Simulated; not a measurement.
# Cl4Sn2Zn10, PBEsol: a self-consistent calculation at fixed positions

Program: an electronic-structure code (development build), plane waves with its own PAW datasets. The cell is a known structure type with other elements put in, then strained and with its atoms displaced. It was generated, and needn't be a real material.

## Input

Lengths are in Å, energies in eV and positions fractional. Keys for the starting density, mixing and convergence are left out.

```yaml
crystal:
  lattice:
    - [4.308884, -0.091128, 0.003032]
    - [2.323073, -7.851409, 0.088863]
    - [-0.006148, 0.095707, -8.820074]
  atoms:
    - { symbol: Cl, position: [0.782052, 0.419853, 0.740773] }
    - { symbol: Cl, position: [0.157399, 0.571335, 0.270627] }
    - { symbol: Cl, position: [0.00712, 0.013087, 0.025699] }
    - { symbol: Cl, position: [0.002442, 0.010524, 0.4786] }
    - { symbol: Sn, position: [0.510851, 0.121934, 0.758249] }
    - { symbol: Sn, position: [0.510415, 0.893812, 0.266769] }
    - { symbol: Zn, position: [0.157846, 0.627379, 0.892466] }
    - { symbol: Zn, position: [0.797636, 0.342678, 0.393503] }
    - { symbol: Zn, position: [0.801335, 0.369719, 0.101204] }
    - { symbol: Zn, position: [0.183224, 0.637338, 0.638173] }
    - { symbol: Zn, position: [0.319665, 0.322306, 0.964291] }
    - { symbol: Zn, position: [0.67903, 0.685372, 0.487442] }
    - { symbol: Zn, position: [0.655444, 0.700322, 0.026618] }
    - { symbol: Zn, position: [0.333463, 0.313003, 0.514559] }
    - { symbol: Zn, position: [0.645658, 0.777978, 0.759767] }
    - { symbol: Zn, position: [0.415491, 0.204797, 0.263815] }
kpoints:
  mp_grid: { grid: [5, 3, 2], shift: [0.0, 0.0, 0.5] }
magnetization:
  spin_polarized: false
scf:
  occupations: { method: fermi_dirac }
  lower_state_search: "off"
hamiltonian:
  pseudopotentials: { kind: paw }
  xc: pbesol
basis:
  ecutwfc: 420
```

## Result

- Free energy: -48949.8677 eV per cell, -3059.3667 eV per atom (its zero depends on the PAW datasets)
- Energy extrapolated to zero smearing: -48949.7839 eV per cell
- Valence electrons: 176
- k-points at the start of the run: 15
- Spin: not polarised

Electrons near each atom are the smooth valence density's integral over a sphere (radii in Å: Cl 1.28, Sn 1.40, Zn 1.40). The spheres may overlap, only waves up to 11 Å⁻¹ are summed, and the values aren't ionic charges.

| Atom | Electrons |
|---|---|
| Cl 1 | 6.17 |
| Cl 2 | 6.15 |
| Cl 3 | 6.12 |
| Cl 4 | 6.14 |
| Sn 5 | 12.22 |
| Sn 6 | 12.27 |
| Zn 7 | 11.45 |
| Zn 8 | 11.35 |
| Zn 9 | 11.23 |
| Zn 10 | 11.38 |
| Zn 11 | 11.45 |
| Zn 12 | 11.30 |
| Zn 13 | 11.32 |
| Zn 14 | 11.41 |
| Zn 15 | 11.40 |
| Zn 16 | 11.39 |

Long-wave Fourier components of the smooth valence density, as its integral over the cell times exp(-iG·r), in electrons:

| h k l | d, Å | Re | Im |
|---|---|---|---|
| 0 0 1 | 8.818 | -0.80 | 0.97 |
| 0 1 0 | 7.799 | -20.6 | -2.34 |
| 0 1 -1 | 5.907 | 14.1 | 8.22 |
| 0 1 1 | 5.779 | -17.8 | -3.67 |
| 0 0 2 | 4.409 | 3.22 | 7.56 |
| 1 1 0 | 4.197 | -28.0 | 5.77 |
| 1 0 0 | 4.106 | -24.6 | 5.62 |
| 0 2 0 | 3.900 | -32.7 | -2.05 |
| 0 1 -2 | 3.875 | -23.5 | -4.72 |
| 0 1 2 | 3.803 | -14.8 | -0.52 |
| 1 1 -1 | 3.799 | 17.8 | 1.63 |
| 1 1 1 | 3.780 | -20.1 | -2.17 |
| 1 0 1 | 3.730 | 8.44 | 1.49 |
| 1 0 -1 | 3.715 | -4.61 | -2.47 |

This state isn't known to be the ground state.
